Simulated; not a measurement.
# Sr2H2I2, PBE with spin-orbit coupling: a self-consistent calculation at fixed positions

Program: an electronic-structure code (development build), plane waves with its own PAW datasets. The cell is strained, with displaced atoms. It was generated, and needn't be a real material.

## Input

Lengths are in Å, energies in eV and positions fractional. Keys for the starting density, mixing and convergence are left out.

```yaml
crystal:
  lattice:
    - [4.448865, -0.017132, -0.00096]
    - [-0.017132, 4.311395, -0.068917]
    - [-0.001856, -0.133229, 8.672876]
  atoms:
    - { symbol: Sr, position: [0.975797, 0.506556, 0.199811] }
    - { symbol: Sr, position: [0.507672, 0.987219, 0.799013] }
    - { symbol: H, position: [0.009413, 0.999274, 0.006662] }
    - { symbol: H, position: [0.513477, 0.506674, 0.000791] }
    - { symbol: I, position: [0.002953, 0.507872, 0.702585] }
    - { symbol: I, position: [0.505333, 0.010037, 0.303963] }
kpoints:
  mp_grid: { grid: [4, 4, 2], shift: [0.0, 0.5, 0.0] }
magnetization:
  noncollinear: true
  spin_orbit: true
scf:
  occupations: { method: fermi_dirac, width: 0.0474 }
hamiltonian:
  pseudopotentials: { kind: paw_fr }
  xc: pbe
basis:
  ecutwfc: 420
```

## Result

- Free energy: -22159.1567 eV per cell, -3693.1928 eV per atom (its zero depends on the PAW datasets)
- Energy extrapolated to zero smearing: -22159.1567 eV per cell
- Valence electrons: 56
- k-points at the start of the run: 16
- Spin: spinor wavefunctions, with every site's spin moment under 0.01 μB

Electrons near each atom are the smooth valence density's integral over a sphere (radii in Å: Sr 1.40, H 0.66, I 1.40). The spheres may overlap, only waves up to 11 Å⁻¹ are summed, and the values aren't ionic charges.

| Atom | Electrons |
|---|---|
| Sr 1 | 8.00 |
| Sr 2 | 7.99 |
| H 3 | 0.60 |
| H 4 | 0.60 |
| I 5 | 15.20 |
| I 6 | 15.20 |

Long-wave Fourier components of the smooth valence density, as its integral over the cell times exp(-iG·r), in electrons:

| h k l | d, Å | Re | Im |
|---|---|---|---|
| 0 0 1 | 8.670 | -2.38 | 0.17 |
| 1 0 0 | 4.449 | -0.06 | 1.56 |
| 0 0 2 | 4.335 | -29.3 | 0.69 |
| 0 1 0 | 4.310 | -0.02 | 0.65 |
| 1 0 -1 | 3.959 | -0.71 | -11.8 |
| 1 0 1 | 3.957 | 1.72 | 12.5 |
| 0 1 -1 | 3.908 | 1.02 | 12.4 |
| 0 1 1 | 3.812 | -2.04 | -11.6 |
| 1 -1 0 | 3.108 | -28.7 | -1.02 |
| 1 0 -2 | 3.106 | -0.40 | 17.2 |
| 0 1 -2 | 3.105 | -0.12 | -18.3 |
| 1 0 2 | 3.104 | -0.48 | -19.0 |
| 1 1 0 | 3.083 | -28.5 | 0.88 |
| 0 1 2 | 3.010 | 1.06 | 17.1 |

This state isn't known to be the ground state.
